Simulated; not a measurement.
# O3NAu4Cs4, a composed functional: a self-consistent calculation at fixed positions

Program: an electronic-structure code (development build), plane waves with its own PAW datasets. The cell is a crystal's, with a point defect. It was generated, and needn't be a real material.

## Input

Lengths are in Å, energies in eV and positions fractional. Keys for the starting density, mixing and convergence are left out.

```yaml
crystal:
  lattice:
    - [0.113175, 0.085899, 5.942516]
    - [5.064125, -4.918878, 2.995007]
    - [5.128025, 5.095953, -2.797927]
  atoms:
    - { symbol: O, position: [0.247403, 0.781555, 0.792663] }
    - { symbol: O, position: [0.986482, 0.779741, 0.205891] }
    - { symbol: O, position: [0.272306, 0.202044, 0.210118] }
    - { symbol: "N", position: [0.55738, 0.192169, 0.78051] }
    - { symbol: Au, position: [0.133914, 0.502688, 0.205998] }
    - { symbol: Au, position: [0.366391, 0.213896, 0.511318] }
    - { symbol: Au, position: [0.38269, 0.497392, 0.760992] }
    - { symbol: Au, position: [0.100338, 0.811639, 0.51482] }
    - { symbol: Cs, position: [0.760501, 0.182345, 0.188642] }
    - { symbol: Cs, position: [0.073111, 0.202771, 0.819415] }
    - { symbol: Cs, position: [0.761615, 0.81759, 0.820358] }
    - { symbol: Cs, position: [0.440903, 0.815916, 0.184742] }
kpoints:
  mp_grid: { grid: [4, 3, 3], shift: [0.5, 0.5, 0.0] }
magnetization:
  spin_polarized: false
scf:
  occupations: { method: fermi_dirac, width: 0.102 }
  lower_state_search: "off"
hamiltonian:
  pseudopotentials: { kind: paw }
  xc:
    exchange: { pbe: { weight: 1.0, kappa: 0.936, mu: 0.214 } }
    correlation: lyp
total_charge: -1
basis:
  ecutwfc: 420
```

## Result

- Free energy: -77251.2457 eV per cell, -6437.6038 eV per atom (its zero depends on the PAW datasets)
- Energy extrapolated to zero smearing: -77251.2349 eV per cell
- Valence electrons: 136
- k-points at the start of the run: 18
- Spin: not polarised

Electrons near each atom are the smooth valence density's integral over a sphere (radii in Å: O 0.95, N 1.02, Au 1.40, Cs 1.40). The spheres may overlap, only waves up to 11 Å⁻¹ are summed, and the values aren't ionic charges.

| Atom | Electrons |
|---|---|
| O 1 | 5.66 |
| O 2 | 5.64 |
| O 3 | 5.61 |
| N 4 | 4.79 |
| Au 5 | 18.03 |
| Au 6 | 18.02 |
| Au 7 | 18.03 |
| Au 8 | 17.88 |
| Cs 9 | 6.75 |
| Cs 10 | 6.77 |
| Cs 11 | 6.78 |
| Cs 12 | 6.75 |

Long-wave Fourier components of the smooth valence density, as its integral over the cell times exp(-iG·r), in electrons:

| h k l | d, Å | Re | Im |
|---|---|---|---|
| 0 0 1 | 7.293 | -11.4 | 2.45 |
| 0 1 0 | 7.049 | -7.52 | 0.06 |
| 1 1 0 | 5.215 | 0.39 | 40.5 |
| 1 0 0 | 5.182 | 2.24 | -45.9 |
| 0 1 1 | 5.091 | -10.6 | 1.33 |
| 1 1 -1 | 5.056 | -1.59 | -34.2 |
| 1 0 -1 | 5.047 | 0.42 | 37.8 |
| 0 1 -1 | 5.047 | -9.71 | 2.11 |
| 1 1 1 | 3.727 | -1.77 | 9.66 |
| 1 0 1 | 3.706 | 0.83 | -4.44 |
| 0 0 2 | 3.647 | -25.9 | -10.1 |
| 1 2 0 | 3.614 | -1.83 | 10.5 |
| 1 -1 0 | 3.582 | 4.03 | -6.90 |
| 1 0 -2 | 3.561 | 10.6 | 8.03 |

This state isn't known to be the ground state.
